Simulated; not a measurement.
# CsHgBr3, PBE with spin-orbit coupling: a self-consistent calculation at fixed positions

Program: an electronic-structure code (development build), plane waves with its own PAW datasets. The cell is strained, with displaced atoms. It was generated, and needn't be a real material.

## Input

Lengths are in Å, energies in eV and positions fractional. Keys for the starting density, mixing and convergence are left out.

```yaml
crystal:
  lattice:
    - [5.7745, 0.042799, -0.064166]
    - [0.042799, 5.956844, 0.034587]
    - [-0.064166, 0.034587, 5.542985]
  atoms:
    - { symbol: Cs, position: [0.013842, 0.994575, 0.006211] }
    - { symbol: Hg, position: [0.484537, 0.505048, 0.498969] }
    - { symbol: Br, position: [0.004727, 0.513905, 0.499568] }
    - { symbol: Br, position: [0.524182, 0.010821, 0.514512] }
    - { symbol: Br, position: [0.497626, 0.498115, 0.995413] }
kpoints:
  mp_grid: { grid: [3, 3, 3], shift: [0.5, 0.0, 0.0] }
magnetization:
  noncollinear: true
  spin_orbit: true
scf:
  occupations: { method: gaussian, width: 0.0799 }
hamiltonian:
  pseudopotentials: { kind: paw_fr }
  xc: pbe
basis:
  ecutwfc: 420
```

## Result

- Free energy: -27884.6283 eV per cell, -5576.9257 eV per atom (its zero depends on the PAW datasets)
- Energy extrapolated to zero smearing: -27884.6269 eV per cell
- Valence electrons: 50
- k-points at the start of the run: 14
- Spin: spinor wavefunctions, with every site's spin moment under 0.01 μB

Electrons near each atom are the smooth valence density's integral over a sphere (radii in Å: Cs 1.40, Hg 1.40, Br 1.40). The spheres may overlap, only waves up to 11 Å⁻¹ are summed, and the values aren't ionic charges.

| Atom | Electrons |
|---|---|
| Cs 1 | 6.67 |
| Hg 2 | 18.38 |
| Br 3 | 6.02 |
| Br 4 | 6.01 |
| Br 5 | 6.03 |

Long-wave Fourier components of the smooth valence density, as its integral over the cell times exp(-iG·r), in electrons:

| h k l | d, Å | Re | Im |
|---|---|---|---|
| 0 1 0 | 5.956 | -16.5 | 0.81 |
| 1 0 0 | 5.773 | -16.3 | -1.63 |
| 0 0 1 | 5.542 | -16.3 | 0.29 |
| 1 1 0 | 4.176 | 15.7 | 2.39 |
| 1 -1 0 | 4.115 | 15.4 | 1.51 |
| 0 1 1 | 4.082 | 15.5 | -0.25 |
| 1 0 -1 | 4.044 | 15.3 | 1.09 |
| 0 1 -1 | 4.032 | 15.3 | -0.65 |
| 1 0 1 | 3.953 | 15.0 | -0.12 |
| 1 1 -1 | 3.348 | 0.42 | -1.72 |
| 1 -1 -1 | 3.344 | 0.52 | -1.83 |
| 1 1 1 | 3.323 | 0.18 | -2.55 |
| 1 -1 1 | 3.265 | 0.15 | -2.63 |
| 0 2 0 | 2.978 | 23.6 | -1.39 |

This state isn't known to be the ground state.
